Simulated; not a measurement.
# Ta4O10, r2SCAN: a self-consistent calculation at fixed positions

Program: an electronic-structure code (development build), plane waves with its own PAW datasets. The cell is strained, with displaced atoms. It was generated, and needn't be a real material.

## Input

Lengths are in Å, energies in eV and positions fractional. Keys for the starting density, mixing and convergence are left out.

```yaml
crystal:
  lattice:
    - [6.24904839, 2.23511808, 0.03437712]
    - [6.34024279, -2.47533644, 0.00696453]
    - [1.32374759, -0.05584537, -5.2718734]
  atoms:
    - { symbol: Ta, position: [0.38996519, 0.90190949, 0.71723217] }
    - { symbol: Ta, position: [0.08421602, 0.62825261, 0.76343881] }
    - { symbol: Ta, position: [0.59497305, 0.11940897, 0.23236234] }
    - { symbol: Ta, position: [0.88194451, 0.40861249, 0.24593217] }
    - { symbol: O, position: [0.10944376, 0.87935776, 0.77767452] }
    - { symbol: O, position: [0.92281735, 0.0859108, 0.23434163] }
    - { symbol: O, position: [0.44623134, 0.33743208, 0.99637884] }
    - { symbol: O, position: [0.66223416, 0.55665632, 0.49223499] }
    - { symbol: O, position: [0.56353541, 0.65276033, 0.98490576] }
    - { symbol: O, position: [0.31897545, 0.46938583, 0.49069717] }
    - { symbol: O, position: [0.71605167, 0.88755553, 0.66392941] }
    - { symbol: O, position: [0.11257305, 0.28285204, 0.8454206] }
    - { symbol: O, position: [0.24879305, 0.13786348, 0.36263843] }
    - { symbol: O, position: [0.85459082, 0.75075955, 0.13037056] }
kpoints:
  mp_grid: { grid: [4, 4, 4], shift: [0.0, 0.0, 0.0] }
magnetization:
  spin_polarized: false
scf:
  occupations: { method: fermi_dirac }
  lower_state_search: "off"
hamiltonian:
  pseudopotentials: { kind: paw }
  xc: r2scan
basis:
  ecutwfc: 500
```

## Result

- Free energy: -45472.6469 eV per cell, -3248.0462 eV per atom (its zero depends on the PAW datasets)
- Energy extrapolated to zero smearing: -45472.6469 eV per cell
- Valence electrons: 112
- k-points at the start of the run: 36
- Spin: not polarised

Electrons near each atom are the smooth valence density's integral over a sphere (radii in Å: Ta 1.40, O 0.95). The spheres may overlap, only waves up to 11 Å⁻¹ are summed, and the values aren't ionic charges.

| Atom | Electrons |
|---|---|
| Ta 1 | 12.40 |
| Ta 2 | 12.91 |
| Ta 3 | 13.23 |
| Ta 4 | 13.18 |
| O 5 | 5.88 |
| O 6 | 5.74 |
| O 7 | 6.29 |
| O 8 | 6.18 |
| O 9 | 5.95 |
| O 10 | 5.91 |
| O 11 | 6.00 |
| O 12 | 5.85 |
| O 13 | 6.02 |
| O 14 | 5.97 |

Long-wave Fourier components of the smooth valence density, as its integral over the cell times exp(-iG·r), in electrons:

| h k l | d, Å | Re | Im |
|---|---|---|---|
| 1 1 0 | 6.107 | -11.6 | -0.06 |
| 0 0 1 | 5.276 | 2.13 | 0.90 |
| 1 1 1 | 4.572 | 0.15 | 2.96 |
| 0 1 0 | 4.444 | -0.99 | 1.77 |
| 1 0 0 | 4.343 | 0.27 | 0.57 |
| 1 1 -1 | 3.589 | 1.58 | 4.79 |
| 0 1 1 | 3.577 | -23.9 | 0.80 |
| 1 0 1 | 3.483 | 22.7 | 3.62 |
| 0 1 -1 | 3.245 | 20.9 | -1.13 |
| 1 0 -1 | 3.237 | -16.9 | 2.46 |
| 1 2 0 | 3.134 | -0.17 | 2.26 |
| 2 2 0 | 3.054 | -26.5 | 1.31 |
| 2 1 0 | 3.028 | 2.16 | -1.85 |
| 2 2 1 | 2.970 | 0.88 | -1.79 |

This state isn't known to be the ground state.
